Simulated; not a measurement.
# Al2TlSe4, PBE: a self-consistent calculation at fixed positions

Program: an electronic-structure code (development build), plane waves with its own PAW datasets. The cell is a known structure type with other elements put in, then strained and with its atoms displaced. It was generated, and needn't be a real material.

## Input

Lengths are in Å, energies in eV and positions fractional. Keys for the starting density, mixing and convergence are left out.

```yaml
crystal:
  lattice:
    - [0.004475, 5.647908, -0.032967]
    - [5.717485, 0.004475, -0.00623]
    - [2.866804, 2.857008, -5.354162]
  atoms:
    - { symbol: Al, position: [0.448941, 0.444233, 0.000412] }
    - { symbol: Tl, position: [0.952013, 0.99896, 0.000596] }
    - { symbol: Al, position: [0.740133, 0.269401, 0.47972] }
    - { symbol: Se, position: [0.351392, 0.403986, 0.768627] }
    - { symbol: Se, position: [0.559035, 0.153749, 0.28343] }
    - { symbol: Se, position: [0.856425, 0.896825, 0.712336] }
    - { symbol: Se, position: [0.178572, 0.625007, 0.269303] }
kpoints:
  mp_grid: { grid: [4, 4, 4], shift: [0.0, 0.5, 0.5] }
magnetization:
  spin_polarized: false
scf:
  occupations: { method: fermi_dirac, width: 0.0999 }
  lower_state_search: "off"
hamiltonian:
  pseudopotentials: { kind: paw }
  xc: pbe
basis:
  ecutwfc: 420
```

## Result

- Free energy: -34396.8869 eV per cell, -4913.8410 eV per atom (its zero depends on the PAW datasets)
- Energy extrapolated to zero smearing: -34396.8546 eV per cell
- Valence electrons: 83
- k-points at the start of the run: 32
- Spin: not polarised

Electrons near each atom are the smooth valence density's integral over a sphere (radii in Å: Al 1.40, Tl 1.40, Se 1.40). The spheres may overlap, only waves up to 11 Å⁻¹ are summed, and the values aren't ionic charges.

| Atom | Electrons |
|---|---|
| Al 1 | 2.91 |
| Tl 2 | 11.46 |
| Al 3 | 2.24 |
| Se 4 | 15.38 |
| Se 5 | 15.28 |
| Se 6 | 15.16 |
| Se 7 | 15.02 |

Long-wave Fourier components of the smooth valence density, as its integral over the cell times exp(-iG·r), in electrons:

| h k l | d, Å | Re | Im |
|---|---|---|---|
| 0 0 1 | 5.334 | 4.09 | -0.33 |
| 0 1 1 | 5.044 | 2.44 | 0.81 |
| 0 1 0 | 5.035 | 6.13 | -3.04 |
| 1 0 1 | 5.016 | 0.40 | 4.30 |
| 1 0 0 | 4.968 | 1.50 | -3.69 |
| 1 1 1 | 4.021 | 7.37 | -2.84 |
| 1 -1 0 | 4.015 | 10.3 | 6.79 |
| 1 1 2 | 3.226 | 1.72 | -39.5 |
| 1 -1 1 | 3.218 | 1.22 | 44.2 |
| 1 -1 -1 | 3.197 | 19.2 | -38.4 |
| 1 1 0 | 3.196 | 9.86 | 47.2 |
| 1 0 2 | 3.025 | 18.0 | 1.34 |
| 0 1 2 | 3.023 | 15.8 | -5.09 |
| 0 1 -1 | 3.017 | 4.53 | -2.18 |

This state isn't known to be the ground state.
